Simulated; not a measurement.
# Bi4Pt6S4, PBE: a self-consistent calculation at fixed positions

Program: an electronic-structure code (development build), plane waves with its own PAW datasets. The cell is strained, with displaced atoms. It was generated, and needn't be a real material.

## Input

Lengths are in Å, energies in eV and positions fractional. Keys for the starting density, mixing and convergence are left out.

```yaml
crystal:
  lattice:
    - [-4.354827, 4.337367, 4.363279]
    - [4.334707, -4.311543, 4.317335]
    - [4.355731, 4.312447, -4.337455]
  atoms:
    - { symbol: Bi, position: [0.497371, 0.988501, 0.518943] }
    - { symbol: Bi, position: [0.019691, 0.040999, 0.024113] }
    - { symbol: Bi, position: [0.049275, 0.494541, 0.500999] }
    - { symbol: Bi, position: [0.521823, 0.544957, 0.040913] }
    - { symbol: Pt, position: [0.200018, 0.515466, 0.243986] }
    - { symbol: Pt, position: [0.730936, 0.946663, 0.181714] }
    - { symbol: Pt, position: [0.29175, 0.212483, 0.547] }
    - { symbol: Pt, position: [0.190842, 0.744211, 0.973478] }
    - { symbol: Pt, position: [0.529281, 0.259545, 0.261748] }
    - { symbol: Pt, position: [0.915127, 0.188472, 0.772596] }
    - { symbol: S, position: [0.927445, 0.520453, 0.983204] }
    - { symbol: S, position: [0.976528, 0.919026, 0.503039] }
    - { symbol: S, position: [0.519096, 0.54389, 0.519994] }
    - { symbol: S, position: [0.499855, 0.984335, 0.955835] }
kpoints:
  mp_grid: { grid: [3, 3, 3], shift: [0.0, 0.0, 0.0] }
magnetization:
  spin_polarized: false
scf:
  occupations: { method: fermi_dirac }
  lower_state_search: "off"
hamiltonian:
  pseudopotentials: { kind: paw }
  xc: pbe
basis:
  ecutwfc: 420
```

## Result

- Free energy: -128334.0996 eV per cell, -9166.7214 eV per atom (its zero depends on the PAW datasets)
- Energy extrapolated to zero smearing: -128334.0324 eV per cell
- Valence electrons: 192
- k-points at the start of the run: 14
- Spin: not polarised

Electrons near each atom are the smooth valence density's integral over a sphere (radii in Å: Bi 1.40, Pt 1.40, S 1.32). The spheres may overlap, only waves up to 11 Å⁻¹ are summed, and the values aren't ionic charges.

| Atom | Electrons |
|---|---|
| Bi 1 | 12.81 |
| Bi 2 | 12.84 |
| Bi 3 | 12.72 |
| Bi 4 | 12.74 |
| Pt 5 | 17.12 |
| Pt 6 | 17.21 |
| Pt 7 | 16.86 |
| Pt 8 | 17.07 |
| Pt 9 | 16.88 |
| Pt 10 | 17.07 |
| S 11 | 5.61 |
| S 12 | 5.17 |
| S 13 | 5.26 |
| S 14 | 5.58 |

Long-wave Fourier components of the smooth valence density, as its integral over the cell times exp(-iG·r), in electrons:

| h k l | d, Å | Re | Im |
|---|---|---|---|
| 1 0 -1 | 6.156 | 11.5 | -12.1 |
| 1 0 0 | 6.145 | 1.62 | -18.8 |
| 0 0 1 | 6.131 | 8.02 | -23.9 |
| 1 -1 0 | 6.130 | -7.23 | 22.2 |
| 0 1 0 | 6.127 | 6.98 | -17.7 |
| 0 1 -1 | 6.109 | -3.58 | 15.8 |
| 1 -1 -1 | 4.345 | 1.49 | 11.2 |
| 1 1 -1 | 4.340 | 5.51 | -11.9 |
| 1 -1 1 | 4.325 | 3.43 | 6.26 |
| 2 0 -1 | 3.555 | 22.3 | -20.9 |
| 2 -1 -1 | 3.553 | -19.2 | 22.8 |
| 1 0 -2 | 3.547 | -2.25 | -34.7 |
| 2 -1 0 | 3.546 | -20.4 | 32.6 |
| 1 1 0 | 3.544 | 1.92 | 27.0 |

This state isn't known to be the ground state.
